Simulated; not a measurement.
# Mg2Na2As2, PBE: a self-consistent calculation at fixed positions

Program: an electronic-structure code (development build), plane waves with its own PAW datasets. The cell is strained, with displaced atoms. It was generated, and needn't be a real material.

## Input

Lengths are in Å, energies in eV and positions fractional. Keys for the starting density, mixing and convergence are left out.

```yaml
crystal:
  lattice:
    - [4.626197, -0.011464, -0.199916]
    - [-0.011464, 4.324648, -0.052757]
    - [-0.322705, -0.08516, 7.373734]
  atoms:
    - { symbol: Mg, position: [0.002307, 0.970643, 0.026625] }
    - { symbol: Mg, position: [0.49292, 0.4539, 0.985994] }
    - { symbol: Na, position: [0.510814, 0.973692, 0.67158] }
    - { symbol: Na, position: [0.978475, 0.496769, 0.348898] }
    - { symbol: As, position: [0.497542, 0.002808, 0.220173] }
    - { symbol: As, position: [0.995297, 0.496213, 0.797119] }
kpoints:
  mp_grid: { grid: [4, 4, 3], shift: [0.5, 0.5, 0.0] }
magnetization:
  spin_polarized: false
scf:
  occupations: { method: fermi_dirac }
  lower_state_search: "off"
hamiltonian:
  pseudopotentials: { kind: paw }
  xc: pbe
basis:
  ecutwfc: 420
```

## Result

- Free energy: -16536.1728 eV per cell, -2756.0288 eV per atom (its zero depends on the PAW datasets)
- Energy extrapolated to zero smearing: -16536.1727 eV per cell
- Valence electrons: 68
- k-points at the start of the run: 24
- Spin: not polarised

Electrons near each atom are the smooth valence density's integral over a sphere (radii in Å: Mg 1.40, Na 1.40, As 1.40). The spheres may overlap, only waves up to 11 Å⁻¹ are summed, and the values aren't ionic charges.

| Atom | Electrons |
|---|---|
| Mg 1 | 9.01 |
| Mg 2 | 9.01 |
| Na 3 | 8.21 |
| Na 4 | 8.21 |
| As 5 | 14.07 |
| As 6 | 14.09 |

Long-wave Fourier components of the smooth valence density, as the integral over the cell of the density times exp(-iG·r), in electrons:

| h k l | d, Å | Re | Im |
|---|---|---|---|
| 0 0 1 | 7.351 | 16.2 | -0.53 |
| 1 0 0 | 4.613 | -0.05 | 1.27 |
| 0 1 0 | 4.324 | 0.10 | -0.28 |
| 1 0 -1 | 4.070 | 0.57 | -10.2 |
| 0 1 -1 | 3.767 | 0.41 | 10.8 |
| 1 0 1 | 3.763 | 0.26 | 7.16 |
| 0 1 1 | 3.688 | -0.94 | -13.4 |
| 0 0 2 | 3.676 | -11.5 | 1.82 |
| 1 -1 0 | 3.165 | -20.1 | -2.82 |
| 1 1 0 | 3.144 | -20.3 | 1.36 |
| 1 0 -2 | 3.005 | 2.97 | -18.7 |
| 1 1 -1 | 2.975 | 15.3 | 5.03 |
| 1 -1 -1 | 2.953 | 18.0 | -2.82 |
| 1 -1 1 | 2.864 | 13.2 | -4.01 |

This state isn't known to be the ground state.
